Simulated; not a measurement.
# Ni2Fe4O8, PBE +U: a self-consistent calculation at fixed positions

Program: an electronic-structure code (development build), plane waves with its own PAW datasets. The cell is a known structure type with other elements put in, at an estimated volume. It was generated, and needn't be a real material.

## Input

Lengths are in Å, energies in eV and positions fractional. Keys for the starting density, mixing and convergence are left out.

```yaml
crystal:
  lattice:
    - [0.0, 5.72174707, 0.0]
    - [5.72174707, 0.0, 0.0]
    - [2.86087403, 2.86087403, -4.17574742]
  atoms:
    - { symbol: Ni, position: [0.625, 0.375, 0.25], spin: 2.0 }
    - { symbol: Ni, position: [0.375, 0.625, 0.75], spin: 2.0 }
    - { symbol: Fe, position: [0.0, 0.0, 0.0], spin: 4.0 }
    - { symbol: Fe, position: [0.0, 0.5, 0.5], spin: 4.0 }
    - { symbol: Fe, position: [0.5, 0.0, 0.0], spin: 4.0 }
    - { symbol: Fe, position: [0.0, 0.0, 0.5], spin: 4.0 }
    - { symbol: O, position: [0.2158, 0.2337, 0.5326], spin: 0.0 }
    - { symbol: O, position: [0.2337, 0.7516, 0.0326], spin: 0.0 }
    - { symbol: O, position: [0.7516, 0.2337, 0.5326], spin: 0.0 }
    - { symbol: O, position: [0.2337, 0.2158, 0.0326], spin: 0.0 }
    - { symbol: O, position: [0.7842, 0.7663, 0.4674], spin: 0.0 }
    - { symbol: O, position: [0.7663, 0.7842, 0.9674], spin: 0.0 }
    - { symbol: O, position: [0.2484, 0.7663, 0.4674], spin: 0.0 }
    - { symbol: O, position: [0.7663, 0.2484, 0.9674], spin: 0.0 }
kpoints:
  mp_grid: { grid: [4, 4, 4], shift: [0.0, 0.0, 0.5] }
magnetization:
  spin_polarized: true
scf:
  occupations: { method: fermi_dirac, width: 0.1376 }
hamiltonian:
  pseudopotentials: { kind: paw }
  xc: pbe
  hubbard:
    projectors: all-electron-ortho-atomic
    sites:
      - { species: Fe, l: d, u: 4.21, j: 0.54 }
      - { species: Ni, l: d, u: 6.69, j: 0.99 }
basis:
  ecutwfc: 420
```

## Result

- Free energy: -34125.9003 eV per cell, -2437.5643 eV per atom (its zero depends on the PAW datasets)
- Energy extrapolated to zero smearing: -34125.8999 eV per cell
- Valence electrons: 148
- k-points at the start of the run: 32 (the crystal's symmetry wasn't imposed)
- Spin: collinear
- Total spin moment of the cell: about 8.0 μB

Electrons near each atom are the smooth valence density's integral over a sphere (radii in Å: Ni 1.38, Fe 1.40, O 0.95). The spheres may overlap, only waves up to 11 Å⁻¹ are summed, and the values aren't ionic charges. The spin moments are the program's own, from other spheres that don't overlap.

| Atom | Electrons | Spin moment, μB |
|---|---|---|
| Ni 1 | 17.80 | 1.67 |
| Ni 2 | 17.80 | 1.67 |
| Fe 3 | 16.55 | 0.98 |
| Fe 4 | 16.56 | 0.96 |
| Fe 5 | 16.55 | 0.98 |
| Fe 6 | 16.55 | 1.01 |
| O 7 | 5.76 | -0.02 |
| O 8 | 5.76 | -0.03 |
| O 9 | 5.76 | -0.02 |
| O 10 | 5.76 | -0.01 |
| O 11 | 5.76 | -0.02 |
| O 12 | 5.76 | -0.01 |
| O 13 | 5.76 | -0.02 |
| O 14 | 5.76 | -0.03 |

Long-wave Fourier components of the smooth valence density, as its integral over the cell times exp(-iG·r), in electrons:

| h k l | d, Å | Re | Im |
|---|---|---|---|
| 0 1 1 | 4.720 | 9.73 | 0.00 |
| 1 0 1 | 4.720 | -9.64 | 0.00 |
| 0 1 0 | 4.720 | 9.60 | 0.00 |
| 1 0 0 | 4.720 | 9.63 | 0.00 |
| 0 0 1 | 4.176 | -0.02 | 0.00 |
| 1 -1 0 | 4.046 | 0.04 | 0.00 |
| 1 1 1 | 4.046 | -0.04 | 0.00 |
| 1 1 2 | 2.906 | -27.2 | 0.00 |
| 1 -1 1 | 2.906 | -27.3 | 0.00 |
| 1 -1 -1 | 2.906 | 27.2 | 0.00 |
| 1 1 0 | 2.906 | 27.3 | 0.00 |
| 0 2 1 | 2.861 | 26.6 | 0.00 |
| 2 0 1 | 2.861 | -26.6 | 0.00 |
| 0 1 2 | 2.503 | 34.5 | 0.00 |

A later search on this cell and these settings reached a state 7.0 meV per atom lower, so the state above isn't the ground state.
